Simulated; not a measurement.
# BeTe, PBE: a self-consistent calculation at fixed positions

Program: an electronic-structure code (development build), plane waves with its own PAW datasets. The cell matches entry 9008838 of the Crystallography Open Database, at 0.997 times its volume per atom.

## Input

Lengths are in Å, energies in eV and positions fractional. Keys for the starting density, mixing and convergence are left out.

```yaml
crystal:
  lattice:
    - [0.0, 2.767458, 2.767458]
    - [2.767458, 0.0, 2.767458]
    - [2.767458, 2.767458, 0.0]
  atoms:
    - { symbol: Be, position: [0.0, 0.0, 0.0] }
    - { symbol: Te, position: [0.25, 0.25, 0.25] }
kpoints:
  mp_grid: { grid: [6, 6, 6], shift: [0.0, 0.0, 0.0] }
magnetization:
  spin_polarized: false
scf:
  occupations: { method: fermi_dirac }
  lower_state_search: "off"
hamiltonian:
  pseudopotentials: { kind: paw }
  xc: pbe
basis:
  ecutwfc: 420
```

## Result

- Free energy: -7073.3984 eV per cell, -3536.6992 eV per atom (its zero depends on the PAW datasets)
- Energy extrapolated to zero smearing: -7073.3984 eV per cell
- Valence electrons: 18
- k-points at the start of the run: 16
- Spin: not polarised

Electrons near each atom are the smooth valence density's integral over a sphere (radii in Å: Be 1.31, Te 1.40). The spheres may overlap, only waves up to 11 Å⁻¹ are summed, and the values aren't ionic charges.

| Atom | Electrons |
|---|---|
| Be 1 | 2.06 |
| Te 2 | 14.34 |

Long-wave Fourier components of the smooth valence density, as its integral over the cell times exp(-iG·r), in electrons:

| h k l | d, Å | Re | Im |
|---|---|---|---|
| 0 0 1 | 3.196 | 0.68 | -9.94 |
| 0 1 0 | 3.196 | 0.68 | -9.94 |
| 1 0 0 | 3.196 | 0.68 | -9.94 |
| 1 1 1 | 3.196 | 0.68 | 9.94 |
| 0 1 1 | 2.768 | -8.31 | 0.00 |
| 1 0 1 | 2.768 | -8.31 | 0.00 |
| 1 1 0 | 2.768 | -8.31 | 0.00 |
| 0 1 -1 | 1.957 | 5.82 | 0.00 |
| 1 0 -1 | 1.957 | 5.82 | 0.00 |
| 1 1 2 | 1.957 | 5.82 | 0.00 |
| 1 2 1 | 1.957 | 5.82 | 0.00 |
| 1 -1 0 | 1.957 | 5.82 | 0.00 |
| 2 1 1 | 1.957 | 5.82 | 0.00 |
| 1 1 -1 | 1.669 | -0.10 | -4.52 |

This state isn't known to be the ground state.
